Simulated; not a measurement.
# O2Cr6, r2SCAN with spin-orbit coupling: a self-consistent calculation at fixed positions

Program: an electronic-structure code (development build), plane waves with its own PAW datasets. The cell is strained, with displaced atoms. It was generated, and needn't be a real material.

## Input

Lengths are in Å, energies in eV and positions fractional. Keys for the starting density, mixing and convergence are left out.

```yaml
crystal:
  lattice:
    - [4.611358, 0.099746, -0.075349]
    - [0.099746, 4.530777, 0.023933]
    - [-0.075349, 0.023933, 4.636168]
  atoms:
    - { symbol: O, position: [0.998546, 0.997581, 0.984481] }
    - { symbol: O, position: [0.503136, 0.485345, 0.475501] }
    - { symbol: Cr, position: [0.248122, 0.995882, 0.514344], spin: 3, spin_axis: [-0.01625, 0.00516, 0.99985] }
    - { symbol: Cr, position: [0.472252, 0.744895, 0.980323], spin: 3, spin_axis: [-0.01625, 0.00516, 0.99985] }
    - { symbol: Cr, position: [0.75622, 0.987182, 0.546231], spin: 3, spin_axis: [-0.01625, 0.00516, 0.99985] }
    - { symbol: Cr, position: [0.489373, 0.253317, 0.982442], spin: 3, spin_axis: [-0.01625, 0.00516, 0.99985] }
    - { symbol: Cr, position: [0.9659, 0.484923, 0.761232], spin: 3, spin_axis: [-0.01625, 0.00516, 0.99985] }
    - { symbol: Cr, position: [0.055373, 0.498703, 0.254242], spin: 3, spin_axis: [-0.01625, 0.00516, 0.99985] }
kpoints:
  mp_grid: { grid: [4, 4, 4], shift: [0.0, 0.0, 0.5] }
magnetization:
  noncollinear: true
  spin_orbit: true
scf:
  occupations: { method: gaussian, width: 0.1736 }
hamiltonian:
  pseudopotentials: { kind: paw_fr }
  xc: r2scan
basis:
  ecutwfc: 500
```

## Result

- Free energy: -21418.3049 eV per cell, -2677.2881 eV per atom (its zero depends on the PAW datasets)
- Energy extrapolated to zero smearing: -21418.2598 eV per cell
- Valence electrons: 96
- k-points at the start of the run: 64
- Spin: spinor wavefunctions
- Total spin moment of the cell: about (-0.1, 0.0, 5.8) μB

Electrons near each atom are the smooth valence density's integral over a sphere (radii in Å: O 0.95, Cr 1.40). The spheres may overlap, only waves up to 11 Å⁻¹ are summed, and the values aren't ionic charges. The spin moments are the program's own, under a smooth weight round each atom that overlaps its neighbours', so an atom can show some of a neighbour's spin and they needn't add up to the total.

| Atom | Electrons | Spin moment (x, y, z), μB |
|---|---|---|
| O 1 | 5.52 | 0.00, 0.00, 0.10 |
| O 2 | 5.51 | 0.00, 0.00, 0.15 |
| Cr 3 | 13.53 | 0.04, -0.01, -2.74 |
| Cr 4 | 13.59 | -0.04, 0.01, 2.28 |
| Cr 5 | 13.52 | -0.05, 0.01, 2.90 |
| Cr 6 | 13.58 | -0.04, 0.01, 2.38 |
| Cr 7 | 13.54 | 0.04, -0.01, -2.74 |
| Cr 8 | 13.46 | -0.05, 0.02, 2.99 |

Long-wave Fourier components of the smooth valence density, as its integral over the cell times exp(-iG·r), in electrons:

| h k l | d, Å | Re | Im |
|---|---|---|---|
| 0 0 1 | 4.634 | 0.93 | 6.83 |
| 1 0 0 | 4.606 | -0.17 | -4.16 |
| 0 1 0 | 4.527 | -0.59 | -0.35 |
| 1 0 -1 | 3.322 | -3.32 | -1.10 |
| 1 1 0 | 3.302 | -8.17 | 0.95 |
| 0 1 1 | 3.257 | -10.8 | 4.25 |
| 0 1 -1 | 3.220 | -11.5 | -5.46 |
| 1 0 1 | 3.214 | -17.5 | -2.48 |
| 1 -1 0 | 3.160 | -9.23 | 1.58 |
| 1 1 -1 | 2.709 | -2.91 | 0.30 |
| 1 1 1 | 2.670 | 4.97 | -0.15 |
| 1 -1 -1 | 2.649 | -3.85 | 1.08 |
| 1 -1 1 | 2.575 | 0.50 | 0.12 |
| 0 0 2 | 2.317 | 20.9 | 1.25 |

This state isn't known to be the ground state.
